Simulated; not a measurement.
# CaAuI, PBE: a self-consistent calculation at fixed positions

Program: an electronic-structure code (development build), plane waves with its own PAW datasets. The cell is a known structure type with other elements put in, then strained and with its atoms displaced. It was generated, and needn't be a real material.

## Input

Lengths are in Å, energies in eV and positions fractional. Keys for the starting density, mixing and convergence are left out.

```yaml
crystal:
  lattice:
    - [0.056523, 3.610594, 3.553802]
    - [3.533975, 0.105298, 3.505026]
    - [3.586836, 3.614679, 0.052437]
  atoms:
    - { symbol: Ca, position: [0.986548, 0.934378, 0.981799] }
    - { symbol: Au, position: [0.289258, 0.240841, 0.30529] }
    - { symbol: I, position: [0.559818, 0.550955, 0.465013] }
kpoints:
  mp_grid: { grid: [5, 5, 5], shift: [0.0, 0.0, 0.0] }
magnetization:
  spin_polarized: false
scf:
  occupations: { method: fermi_dirac }
  lower_state_search: "off"
hamiltonian:
  pseudopotentials: { kind: paw }
  xc: pbe
basis:
  ecutwfc: 420
```

## Result

- Free energy: -22480.2559 eV per cell, -7493.4186 eV per atom (its zero depends on the PAW datasets)
- Energy extrapolated to zero smearing: -22480.2529 eV per cell
- Valence electrons: 46
- k-points at the start of the run: 63
- Spin: not polarised

Electrons near each atom are the smooth valence density's integral over a sphere (radii in Å: Ca 1.40, Au 1.40, I 1.40). The spheres may overlap, only waves up to 11 Å⁻¹ are summed, and the values aren't ionic charges.

| Atom | Electrons |
|---|---|
| Ca 1 | 8.53 |
| Au 2 | 17.98 |
| I 3 | 15.17 |

Long-wave Fourier components of the smooth valence density, as its integral over the cell times exp(-iG·r), in electrons:

| h k l | d, Å | Re | Im |
|---|---|---|---|
| 1 1 1 | 4.160 | 2.03 | 22.6 |
| 0 0 1 | 4.078 | -10.3 | -15.7 |
| 1 0 0 | 4.073 | -8.35 | -8.91 |
| 0 1 0 | 3.998 | -4.76 | -7.71 |
| 1 0 1 | 3.558 | 6.49 | 6.96 |
| 0 1 1 | 3.531 | 4.09 | 5.89 |
| 1 1 0 | 3.502 | 1.21 | -1.73 |
| 1 1 2 | 2.546 | 18.3 | -6.58 |
| 2 1 1 | 2.532 | 16.3 | -10.3 |
| 1 2 1 | 2.487 | 16.9 | -6.37 |
| 1 0 -1 | 2.486 | 21.2 | -3.87 |
| 1 -1 0 | 2.468 | 21.9 | -4.82 |
| 0 1 -1 | 2.461 | 20.3 | 0.83 |
| 2 1 2 | 2.177 | -10.3 | 3.89 |

This state isn't known to be the ground state.
